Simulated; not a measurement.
# Ba2BiYO6, PBE: a self-consistent calculation at fixed positions

Program: an electronic-structure code (development build), plane waves with its own PAW datasets. The cell is disordered. It was generated, and needn't be a real material.

## Input

Lengths are in Å, energies in eV and positions fractional. Keys for the starting density, mixing and convergence are left out.

```yaml
crystal:
  lattice:
    - [5.330925, 0.336629, 0.552187]
    - [-0.9599, 5.709983, 1.122861]
    - [1.24869, 0.158848, 5.525578]
  atoms:
    - { symbol: Ba, position: [0.963223, 0.100706, 0.718391] }
    - { symbol: Ba, position: [0.693875, 0.609631, 0.557001] }
    - { symbol: Bi, position: [0.171657, 0.969514, 0.18578] }
    - { symbol: "Y", position: [0.066536, 0.565207, 0.965699] }
    - { symbol: O, position: [0.647885, 0.73558, 0.045673] }
    - { symbol: O, position: [0.349982, 0.260853, 0.859913] }
    - { symbol: O, position: [0.378441, 0.382205, 0.377658] }
    - { symbol: O, position: [0.779431, 0.25199, 0.326782] }
    - { symbol: O, position: [0.496576, 0.156634, 0.590734] }
    - { symbol: O, position: [0.603624, 0.36833, 0.086911] }
kpoints:
  mp_grid: { grid: [4, 3, 4], shift: [0.5, 0.5, 0.5] }
magnetization:
  spin_polarized: false
scf:
  occupations: { method: fermi_dirac }
  lower_state_search: "off"
hamiltonian:
  pseudopotentials: { kind: paw }
  xc: pbe
basis:
  ecutwfc: 420
```

## Result

- Free energy: -31536.6604 eV per cell, -3153.6660 eV per atom (its zero depends on the PAW datasets)
- Energy extrapolated to zero smearing: -31536.5462 eV per cell
- Valence electrons: 82
- k-points at the start of the run: 24
- Spin: not polarised

Electrons near each atom are the smooth valence density's integral over a sphere (radii in Å: Ba 1.40, Bi 1.40, Y 1.40, O 0.95). The spheres may overlap, only waves up to 11 Å⁻¹ are summed, and the values aren't ionic charges.

| Atom | Electrons |
|---|---|
| Ba 1 | 7.55 |
| Ba 2 | 7.48 |
| Bi 3 | 12.92 |
| Y 4 | 8.91 |
| O 5 | 5.48 |
| O 6 | 5.61 |
| O 7 | 5.41 |
| O 8 | 5.49 |
| O 9 | 5.44 |
| O 10 | 5.39 |

Long-wave Fourier components of the smooth valence density, as the integral over the cell of the density times exp(-iG·r), in electrons:

| h k l | d, Å | Re | Im |
|---|---|---|---|
| 0 1 0 | 5.741 | -1.23 | -11.8 |
| 0 0 1 | 5.242 | 7.46 | -6.15 |
| 1 0 0 | 5.030 | -2.11 | -1.07 |
| 1 0 1 | 4.472 | 4.25 | -6.27 |
| 0 1 1 | 4.367 | -0.29 | 5.96 |
| 1 -1 0 | 4.096 | 10.9 | -16.7 |
| 1 1 1 | 3.620 | -10.2 | -13.6 |
| 1 1 0 | 3.533 | 3.98 | -0.17 |
| 0 1 -1 | 3.513 | -4.20 | 9.22 |
| 1 -1 1 | 3.443 | -8.18 | -0.70 |
| 1 0 -1 | 3.134 | 6.45 | -4.58 |
| 1 -1 -1 | 3.048 | 5.74 | -3.44 |
| 0 2 0 | 2.870 | -2.50 | -2.38 |
| 0 2 1 | 2.782 | 14.3 | 0.79 |

This state isn't known to be the ground state.
